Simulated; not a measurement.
# Sc2CoC4, PBE: a self-consistent calculation at fixed positions

Program: an electronic-structure code (development build), plane waves with its own PAW datasets. The cell is a crystal's, with a point defect. It was generated, and needn't be a real material.

## Input

Lengths are in Å, energies in eV and positions fractional. Keys for the starting density, mixing and convergence are left out.

```yaml
crystal:
  lattice:
    - [-0.02123, 4.301678, 0.024669]
    - [3.357334, -0.016435, -0.013914]
    - [1.692693, 2.108802, -5.837075]
  atoms:
    - { symbol: Sc, position: [0.018228, 0.517778, 0.992648] }
    - { symbol: Sc, position: [0.309549, 0.340254, 0.379365] }
    - { symbol: Co, position: [0.480814, 0.982998, 0.999452] }
    - { symbol: C, position: [0.047285, 0.869415, 0.259033] }
    - { symbol: C, position: [0.690026, 0.90293, 0.264301] }
    - { symbol: C, position: [0.948323, 0.113064, 0.745153] }
    - { symbol: C, position: [0.29339, 0.117445, 0.752661] }
kpoints:
  mp_grid: { grid: [5, 6, 3], shift: [0.0, 0.5, 0.5] }
magnetization:
  spin_polarized: false
scf:
  occupations: { method: gaussian, width: 0.0194 }
  lower_state_search: "off"
hamiltonian:
  pseudopotentials: { kind: paw }
  xc: pbe
total_charge: 1
basis:
  ecutwfc: 420
```

## Result

- Free energy: -10409.5472 eV per cell, -1487.0782 eV per atom (its zero depends on the PAW datasets)
- Energy extrapolated to zero smearing: -10409.5468 eV per cell
- Valence electrons: 54
- k-points at the start of the run: 45
- Spin: not polarised

Electrons near each atom are the smooth valence density's integral over a sphere (radii in Å: Sc 1.40, Co 1.39, C 1.06). The spheres may overlap, only waves up to 11 Å⁻¹ are summed, and the values aren't ionic charges.

| Atom | Electrons |
|---|---|
| Sc 1 | 9.88 |
| Sc 2 | 9.80 |
| Co 3 | 17.12 |
| C 4 | 3.89 |
| C 5 | 3.82 |
| C 6 | 3.79 |
| C 7 | 3.87 |

Long-wave Fourier components of the smooth valence density, as its integral over the cell times exp(-iG·r), in electrons:

| h k l | d, Å | Re | Im |
|---|---|---|---|
| 0 0 1 | 5.842 | 17.4 | -5.78 |
| 1 0 0 | 4.052 | -5.51 | -9.85 |
| 1 0 1 | 4.022 | -5.69 | 4.82 |
| 0 1 1 | 3.234 | 11.2 | 8.19 |
| 0 1 0 | 3.220 | 10.2 | -3.44 |
| 0 0 2 | 2.921 | 9.93 | 7.28 |
| 1 0 -1 | 2.904 | -3.46 | -0.39 |
| 1 0 2 | 2.871 | -3.33 | -4.19 |
| 1 -1 0 | 2.659 | -8.57 | 0.99 |
| 1 1 1 | 2.634 | -7.44 | -2.77 |
| 0 1 2 | 2.553 | 4.38 | -1.26 |
| 0 1 -1 | 2.533 | 6.13 | 3.17 |
| 1 -1 -1 | 2.433 | -20.9 | 2.14 |
| 1 -1 1 | 2.408 | -18.9 | -4.14 |

This state isn't known to be the ground state.
